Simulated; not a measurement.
# K2TiHfF6, a composed functional: a self-consistent calculation at fixed positions

Program: an electronic-structure code (development build), plane waves with its own PAW datasets. The cell is a known structure type with other elements put in, then strained and with its atoms displaced. It was generated, and needn't be a real material.

## Input

Lengths are in Å, energies in eV and positions fractional. Keys for the starting density, mixing and convergence are left out.

```yaml
crystal:
  lattice:
    - [-0.000418, 4.219478, 4.34467]
    - [4.282869, 0.073001, 4.27125]
    - [4.40378, 4.266969, -0.04791]
  atoms:
    - { symbol: K, position: [0.245846, 0.279029, 0.215567] }
    - { symbol: K, position: [0.821929, 0.723065, 0.715995] }
    - { symbol: Ti, position: [0.96954, 0.011751, 0.027385] }
    - { symbol: Hf, position: [0.480598, 0.531426, 0.510331] }
    - { symbol: F, position: [0.817524, 0.215429, 0.204669] }
    - { symbol: F, position: [0.232223, 0.785261, 0.219362] }
    - { symbol: F, position: [0.153788, 0.743223, 0.854275] }
    - { symbol: F, position: [0.763348, 0.213446, 0.817041] }
    - { symbol: F, position: [0.230608, 0.224034, 0.774612] }
    - { symbol: F, position: [0.756435, 0.7661, 0.233185] }
kpoints:
  mp_grid: { grid: [4, 4, 4], shift: [0.0, 0.0, 0.5] }
magnetization:
  spin_polarized: false
scf:
  occupations: { method: fermi_dirac }
  lower_state_search: "off"
hamiltonian:
  pseudopotentials: { kind: paw }
  xc: { exchange: rpw86, correlation: lyp }
basis:
  ecutwfc: 420
```

## Result

- Free energy: -26321.4657 eV per cell, -2632.1466 eV per atom (its zero depends on the PAW datasets)
- Energy extrapolated to zero smearing: -26321.3010 eV per cell
- Valence electrons: 98
- k-points at the start of the run: 32
- Spin: not polarised

Electrons near each atom are the smooth valence density's integral over a sphere (radii in Å: K 1.40, Ti 1.40, Hf 1.40, F 0.96). The spheres may overlap, only waves up to 11 Å⁻¹ are summed, and the values aren't ionic charges.

| Atom | Electrons |
|---|---|
| K 1 | 7.87 |
| K 2 | 7.87 |
| Ti 3 | 12.98 |
| Hf 4 | 23.82 |
| F 5 | 6.83 |
| F 6 | 6.75 |
| F 7 | 6.75 |
| F 8 | 6.79 |
| F 9 | 6.70 |
| F 10 | 6.74 |

Long-wave Fourier components of the smooth valence density, as its integral over the cell times exp(-iG·r), in electrons:

| h k l | d, Å | Re | Im |
|---|---|---|---|
| 0 0 1 | 5.038 | -1.20 | -1.70 |
| 1 1 1 | 4.968 | -9.04 | 2.43 |
| 1 0 0 | 4.964 | -0.50 | -1.01 |
| 0 1 0 | 4.854 | -8.47 | 3.83 |
| 0 1 1 | 4.341 | 30.6 | -10.9 |
| 1 1 0 | 4.331 | 28.5 | 4.12 |
| 1 0 1 | 4.205 | 30.5 | 1.47 |
| 1 0 -1 | 3.110 | 27.8 | 0.76 |
| 1 1 2 | 3.064 | 26.4 | 0.65 |
| 2 1 1 | 3.027 | 22.5 | -0.27 |
| 1 2 1 | 3.024 | 23.0 | -10.5 |
| 0 1 -1 | 3.007 | 24.0 | -2.33 |
| 1 -1 0 | 2.979 | 23.8 | 5.78 |
| 0 1 2 | 2.649 | -11.1 | 4.23 |

This state isn't known to be the ground state.
